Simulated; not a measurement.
# VPt3, a composed functional: a self-consistent calculation at fixed positions

Program: an electronic-structure code (development build), plane waves with its own PAW datasets. The cell is strained, with displaced atoms. It was generated, and needn't be a real material.

## Input

Lengths are in Å, energies in eV and positions fractional. Keys for the starting density, mixing and convergence are left out.

```yaml
crystal:
  lattice:
    - [3.894249, 0.007586, 0.005065]
    - [0.007586, 3.904309, 0.005095]
    - [0.005065, 0.005095, 3.921612]
  atoms:
    - { symbol: V, position: [0.996914, 0.983851, 0.000539] }
    - { symbol: Pt, position: [0.005416, 0.497141, 0.487889] }
    - { symbol: Pt, position: [0.495358, 0.018403, 0.508053] }
    - { symbol: Pt, position: [0.483215, 0.510953, 0.984093] }
kpoints:
  mp_grid: { grid: [5, 5, 5], shift: [0.5, 0.5, 0.5] }
magnetization:
  spin_polarized: false
scf:
  occupations: { method: fermi_dirac }
  lower_state_search: "off"
hamiltonian:
  pseudopotentials: { kind: paw }
  xc: { exchange: r2scan, correlation: pbesol }
basis:
  ecutwfc: 500
```

## Result

- Free energy: -40573.3210 eV per cell, -10143.3303 eV per atom (its zero depends on the PAW datasets)
- Energy extrapolated to zero smearing: -40573.2220 eV per cell
- Valence electrons: 67
- k-points at the start of the run: 63
- Spin: not polarised

Electrons near each atom are the smooth valence density's integral over a sphere (radii in Å: V 1.40, Pt 1.40). The spheres may overlap, only waves up to 11 Å⁻¹ are summed, and the values aren't ionic charges.

| Atom | Electrons |
|---|---|
| V 1 | 12.15 |
| Pt 2 | 17.20 |
| Pt 3 | 17.20 |
| Pt 4 | 17.20 |

Long-wave Fourier components of the smooth valence density, as its integral over the cell times exp(-iG·r), in electrons:

| h k l | d, Å | Re | Im |
|---|---|---|---|
| 0 0 1 | 3.922 | -3.53 | 0.95 |
| 0 1 0 | 3.904 | -3.61 | 0.15 |
| 1 0 0 | 3.894 | -3.43 | -2.04 |
| 0 1 1 | 2.770 | -2.23 | 3.09 |
| 1 0 1 | 2.767 | -2.07 | -2.59 |
| 0 1 -1 | 2.763 | -2.18 | 2.58 |
| 1 1 0 | 2.763 | -2.30 | 2.33 |
| 1 0 -1 | 2.760 | -2.25 | 2.02 |
| 1 -1 0 | 2.752 | -2.33 | 0.17 |
| 1 1 1 | 2.262 | 29.6 | 1.22 |
| 1 1 -1 | 2.255 | 29.6 | -0.68 |
| 1 -1 -1 | 2.253 | 29.4 | 0.58 |
| 1 -1 1 | 2.253 | 29.3 | 2.45 |
| 0 0 2 | 1.961 | 23.8 | 1.49 |

This state isn't known to be the ground state.
